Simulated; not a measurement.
# YbCr2O6, PBE: a self-consistent calculation at fixed positions

Program: an electronic-structure code (development build), plane waves with its own PAW datasets. The cell is a known structure type with other elements put in, at an estimated volume. It was generated, and needn't be a real material.

## Input

Lengths are in Å, energies in eV and positions fractional. Keys for the starting density, mixing and convergence are left out.

```yaml
crystal:
  lattice:
    - [5.04013253, 0.0, 0.0]
    - [-2.52006677, 4.36488632, 0.0]
    - [0.0, 0.0, 4.66843507]
  atoms:
    - { symbol: Yb, position: [0.0, 0.0, 0.0] }
    - { symbol: Cr, position: [0.3333, 0.6667, 0.5] }
    - { symbol: Cr, position: [0.6667, 0.3333, 0.5] }
    - { symbol: O, position: [0.341, 0.0, 0.2664] }
    - { symbol: O, position: [0.0, 0.341, 0.2664] }
    - { symbol: O, position: [0.659, 0.659, 0.2664] }
    - { symbol: O, position: [0.0, 0.659, 0.7336] }
    - { symbol: O, position: [0.659, 0.0, 0.7336] }
    - { symbol: O, position: [0.341, 0.341, 0.7336] }
kpoints:
  mp_grid: { grid: [4, 4, 4], shift: [0.0, 0.0, 0.5] }
magnetization:
  spin_polarized: true
scf:
  occupations: { method: fermi_dirac }
hamiltonian:
  pseudopotentials: { kind: paw }
  xc: pbe
basis:
  ecutwfc: 420
```

## Result

- Free energy: -23958.1654 eV per cell, -2662.0184 eV per atom (its zero depends on the PAW datasets)
- Energy extrapolated to zero smearing: -23958.0318 eV per cell
- Valence electrons: 88
- k-points at the start of the run: 20
- Spin: collinear
- Total spin moment of the cell: about 2.0 μB

Electrons near each atom are the smooth valence density's integral over a sphere (radii in Å: Yb 1.40, Cr 1.40, O 0.95). The spheres may overlap, only waves up to 11 Å⁻¹ are summed, and the values aren't ionic charges. The spin moments are the program's own, from other spheres that don't overlap.

| Atom | Electrons | Spin moment, μB |
|---|---|---|
| Yb 1 | 22.47 | -0.85 |
| Cr 2 | 13.99 | 1.57 |
| Cr 3 | 13.99 | 1.57 |
| O 4 | 5.65 | -0.14 |
| O 5 | 5.65 | -0.14 |
| O 6 | 5.65 | -0.14 |
| O 7 | 5.65 | -0.14 |
| O 8 | 5.65 | -0.14 |
| O 9 | 5.65 | -0.14 |

Long-wave Fourier components of the smooth valence density, as its integral over the cell times exp(-iG·r), in electrons:

| h k l | d, Å | Re | Im |
|---|---|---|---|
| 0 0 1 | 4.668 | -6.15 | 0.00 |
| 1 0 0 | 4.365 | 7.46 | 0.00 |
| 0 1 0 | 4.365 | 7.46 | 0.00 |
| 1 -1 0 | 4.365 | 7.45 | 0.00 |
| 0 1 1 | 3.188 | 26.4 | 0.00 |
| 0 1 -1 | 3.188 | 26.4 | 0.00 |
| 1 0 1 | 3.188 | 26.4 | 0.00 |
| 1 0 -1 | 3.188 | 26.4 | 0.00 |
| 1 -1 1 | 3.188 | 26.5 | 0.00 |
| 1 -1 -1 | 3.188 | 26.5 | 0.00 |
| 1 1 0 | 2.520 | 19.1 | 0.00 |
| 2 -1 0 | 2.520 | 19.1 | 0.00 |
| 1 -2 0 | 2.520 | 19.1 | 0.00 |
| 0 0 2 | 2.334 | 7.71 | 0.00 |

This state isn't known to be the ground state.
